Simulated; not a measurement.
# MnCo2Si, a composed functional: a self-consistent calculation at fixed positions

Program: an electronic-structure code (development build), plane waves with its own PAW datasets. The cell is a known structure type with other elements put in, at an estimated volume. It was generated, and needn't be a real material.

## Input

Lengths are in Å, energies in eV and positions fractional. Keys for the starting density, mixing and convergence are left out.

```yaml
crystal:
  lattice:
    - [0.0, 2.750114, 2.750114]
    - [2.750114, 0.0, 2.750114]
    - [2.750114, 2.750114, 0.0]
  atoms:
    - { symbol: Mn, position: [0.0, 0.0, 0.0], spin: 4.5 }
    - { symbol: Co, position: [0.25, 0.25, 0.25], spin: -3.0 }
    - { symbol: Co, position: [0.75, 0.75, 0.75], spin: 3.0 }
    - { symbol: Si, position: [0.5, 0.5, 0.5] }
kpoints:
  mp_grid: { grid: [6, 6, 6], shift: [0, 0, 0] }
magnetization:
  spin_polarized: true
scf:
  occupations: { method: methfessel_paxton, width: 0.1589 }
hamiltonian:
  pseudopotentials: { kind: paw }
  xc:
    exchange: pbe
    correlation: pbe
    exx: [{ coeff: 0.203, omega: 0.854 }, { coeff: 0.077 }]
basis:
  ecutwfc: 420
```

## Result

- Free energy: -14785.2764 eV per cell, -3696.3191 eV per atom (its zero depends on the PAW datasets)
- Energy extrapolated to zero smearing: -14785.2759 eV per cell
- Valence electrons: 53
- k-points at the start of the run: 16
- Spin: collinear
- Total spin moment of the cell: about 5.0 μB

Electrons near each atom are the smooth valence density's integral over a sphere (radii in Å: Mn 1.40, Co 1.39, Si 1.40). The spheres may overlap, only waves up to 11 Å⁻¹ are summed, and the values aren't ionic charges. The spin moments are the program's own, from other spheres that don't overlap.

| Atom | Electrons | Spin moment, μB |
|---|---|---|
| Mn 1 | 15.09 | 3.14 |
| Co 2 | 17.44 | 1.09 |
| Co 3 | 17.44 | 1.09 |
| Si 4 | 4.01 | -0.11 |

Long-wave Fourier components of the smooth valence density, as its integral over the cell times exp(-iG·r), in electrons:

| h k l | d, Å | Re | Im |
|---|---|---|---|
| 1 1 1 | 3.176 | 9.52 | 0.00 |
| 0 0 1 | 3.176 | 9.52 | 0.00 |
| 0 1 0 | 3.176 | 9.52 | 0.00 |
| 1 0 0 | 3.176 | 9.52 | 0.00 |
| 0 1 1 | 2.750 | -13.5 | 0.00 |
| 1 0 1 | 2.750 | -13.5 | 0.00 |
| 1 1 0 | 2.750 | -13.5 | 0.00 |
| 1 1 2 | 1.945 | 25.9 | 0.00 |
| 1 2 1 | 1.945 | 25.9 | 0.00 |
| 1 -1 0 | 1.945 | 25.9 | 0.00 |
| 2 1 1 | 1.945 | 25.9 | 0.00 |
| 0 1 -1 | 1.945 | 25.9 | 0.00 |
| 1 0 -1 | 1.945 | 25.9 | 0.00 |
| 2 2 1 | 1.658 | 6.21 | 0.00 |

This state isn't known to be the ground state.
